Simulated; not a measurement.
# La2O6Mn2, r2SCAN +U: a self-consistent calculation at fixed positions

Program: an electronic-structure code (development build), plane waves with its own PAW datasets. The cell matches entry 1521791 of the Crystallography Open Database, at 1.018 times its volume per atom.

## Input

Lengths are in Å, energies in eV and positions fractional. Keys for the starting density, mixing and convergence are left out.

```yaml
crystal:
  lattice:
    - [2.781917, 1.606138, 4.480772]
    - [-2.781917, 1.606138, 4.480772]
    - [0.0, -3.212277, 4.480772]
  atoms:
    - { symbol: La, position: [0.25, 0.25, 0.25], spin: 0.0 }
    - { symbol: La, position: [0.75, 0.75, 0.75], spin: 0.0 }
    - { symbol: O, position: [0.7052, 0.7948, 0.25], spin: 0.0 }
    - { symbol: O, position: [0.25, 0.7052, 0.7948], spin: 0.0 }
    - { symbol: O, position: [0.7948, 0.25, 0.7052], spin: 0.0 }
    - { symbol: O, position: [0.2948, 0.2052, 0.75], spin: 0.0 }
    - { symbol: O, position: [0.75, 0.2948, 0.2052], spin: 0.0 }
    - { symbol: O, position: [0.2052, 0.75, 0.2948], spin: 0.0 }
    - { symbol: Mn, position: [0.0, 0.0, 0.0], spin: 4.5 }
    - { symbol: Mn, position: [0.5, 0.5, 0.5], spin: -4.5 }
kpoints:
  mp_grid: { grid: [4, 4, 4], shift: [0.5, 0.5, 0.5] }
magnetization:
  spin_polarized: true
scf:
  occupations: { method: cold, width: 0.1818 }
hamiltonian:
  pseudopotentials: { kind: paw }
  xc: r2scan
  hubbard:
    projectors: all-electron-ortho-atomic
    sites: [{ species: Mn, l: d, u_eff: 6.88 }]
basis:
  ecutwfc: 500
```

## Result

- Free energy: -23757.6105 eV per cell, -2375.7610 eV per atom (its zero depends on the PAW datasets)
- Energy extrapolated to zero smearing: -23757.6092 eV per cell
- Valence electrons: 88
- k-points at the start of the run: 32 (the crystal's symmetry wasn't imposed)
- Spin: collinear
- Total spin moment of the cell: about -8.0 μB

Electrons near each atom are the smooth valence density's integral over a sphere (radii in Å: La 1.40, O 0.95, Mn 1.40). The spheres may overlap, only waves up to 11 Å⁻¹ are summed, and the values aren't ionic charges. The spin moments are the program's own, from other spheres that don't overlap.

| Atom | Electrons | Spin moment, μB |
|---|---|---|
| La 1 | 8.10 | -0.01 |
| La 2 | 8.10 | -0.01 |
| O 3 | 5.76 | 0.10 |
| O 4 | 5.76 | 0.10 |
| O 5 | 5.76 | 0.10 |
| O 6 | 5.76 | 0.10 |
| O 7 | 5.76 | 0.10 |
| O 8 | 5.76 | 0.10 |
| Mn 9 | 15.20 | -3.73 |
| Mn 10 | 15.20 | -3.73 |

Long-wave Fourier components of the smooth valence density, as its integral over the cell times exp(-iG·r), in electrons:

| h k l | d, Å | Re | Im |
|---|---|---|---|
| 0 1 1 | 3.916 | 21.4 | 0.00 |
| 1 0 1 | 3.916 | 21.4 | 0.00 |
| 1 1 0 | 3.916 | 21.4 | 0.00 |
| 1 -1 0 | 2.782 | 17.2 | 0.00 |
| 0 1 -1 | 2.782 | 17.2 | 0.00 |
| 1 0 -1 | 2.782 | 17.2 | 0.00 |
| 1 2 1 | 2.756 | 18.4 | 0.00 |
| 2 1 1 | 2.756 | 18.4 | 0.00 |
| 1 1 2 | 2.756 | 18.4 | 0.00 |
| 0 2 1 | 2.364 | 8.20 | 0.00 |
| 2 0 1 | 2.364 | -8.20 | 0.00 |
| 0 1 2 | 2.363 | -8.20 | 0.00 |
| 1 0 2 | 2.363 | 8.20 | 0.00 |
| 1 2 0 | 2.363 | -8.20 | 0.00 |

This state isn't known to be the ground state.
